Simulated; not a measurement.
# MnO6MoBa2, revPBE: a self-consistent calculation at fixed positions

Program: an electronic-structure code (development build), plane waves with its own PAW datasets. The cell is strained, with displaced atoms. It was generated, and needn't be a real material.

## Input

Lengths are in Å, energies in eV and positions fractional. Keys for the starting density, mixing and convergence are left out.

```yaml
crystal:
  lattice:
    - [-0.00203, 3.951492, 3.949049]
    - [3.950282, 0.003559, 3.94346]
    - [3.95311, 3.948731, 0.000731]
  atoms:
    - { symbol: Mn, position: [0.983868, 0.980915, 0.034717], spin: 4.5 }
    - { symbol: O, position: [0.712849, 0.270259, 0.273137] }
    - { symbol: O, position: [0.315727, 0.70466, 0.265487] }
    - { symbol: O, position: [0.246237, 0.701793, 0.752586] }
    - { symbol: O, position: [0.757543, 0.240685, 0.716406] }
    - { symbol: O, position: [0.228008, 0.282863, 0.721299] }
    - { symbol: O, position: [0.714715, 0.71649, 0.283236] }
    - { symbol: Mo, position: [0.487671, 0.450735, 0.515066], spin: 2.0 }
    - { symbol: Ba, position: [0.211342, 0.211094, 0.281597] }
    - { symbol: Ba, position: [0.760558, 0.748289, 0.760946] }
kpoints:
  mp_grid: { grid: [4, 4, 4], shift: [0.5, 0.5, 0.5] }
magnetization:
  spin_polarized: true
scf:
  occupations: { method: fermi_dirac }
hamiltonian:
  pseudopotentials: { kind: paw }
  xc: revpbe
basis:
  ecutwfc: 420
```

## Result

- Free energy: -24192.1516 eV per cell, -2419.2152 eV per atom (its zero depends on the PAW datasets)
- Energy extrapolated to zero smearing: -24192.1468 eV per cell
- Valence electrons: 85
- k-points at the start of the run: 32
- Spin: collinear
- Total spin moment of the cell: about 5.0 μB

Electrons near each atom are the smooth valence density's integral over a sphere (radii in Å: Mn 1.40, O 0.95, Mo 1.40, Ba 1.40). The spheres may overlap, only waves up to 11 Å⁻¹ are summed, and the values aren't ionic charges. The spin moments are the program's own, from other spheres that don't overlap.

| Atom | Electrons | Spin moment, μB |
|---|---|---|
| Mn 1 | 14.30 | 3.94 |
| O 2 | 5.98 | 0.03 |
| O 3 | 5.95 | 0.04 |
| O 4 | 5.77 | 0.05 |
| O 5 | 5.81 | 0.05 |
| O 6 | 5.93 | 0.03 |
| O 7 | 5.77 | 0.08 |
| Mo 8 | 15.65 | 0.06 |
| Ba 9 | 7.52 | 0.00 |
| Ba 10 | 7.51 | 0.00 |

Long-wave Fourier components of the smooth valence density, as its integral over the cell times exp(-iG·r), in electrons:

| h k l | d, Å | Re | Im |
|---|---|---|---|
| 1 0 0 | 4.564 | 0.50 | 0.89 |
| 1 1 1 | 4.561 | -4.76 | -3.22 |
| 0 0 1 | 4.560 | -3.33 | -1.58 |
| 0 1 0 | 4.555 | -1.80 | -1.71 |
| 0 1 1 | 3.953 | 21.0 | 3.06 |
| 1 0 1 | 3.948 | 21.6 | 2.77 |
| 1 1 0 | 3.946 | 20.9 | 3.80 |
| 1 0 -1 | 2.794 | 13.7 | -0.25 |
| 1 1 2 | 2.794 | 14.5 | -0.61 |
| 2 1 1 | 2.793 | 14.4 | 5.70 |
| 1 -1 0 | 2.793 | 15.3 | 2.40 |
| 1 2 1 | 2.791 | 13.5 | 4.66 |
| 0 1 -1 | 2.789 | 13.6 | 7.92 |
| 1 -1 -1 | 2.384 | 4.28 | 3.31 |

This state isn't known to be the ground state.
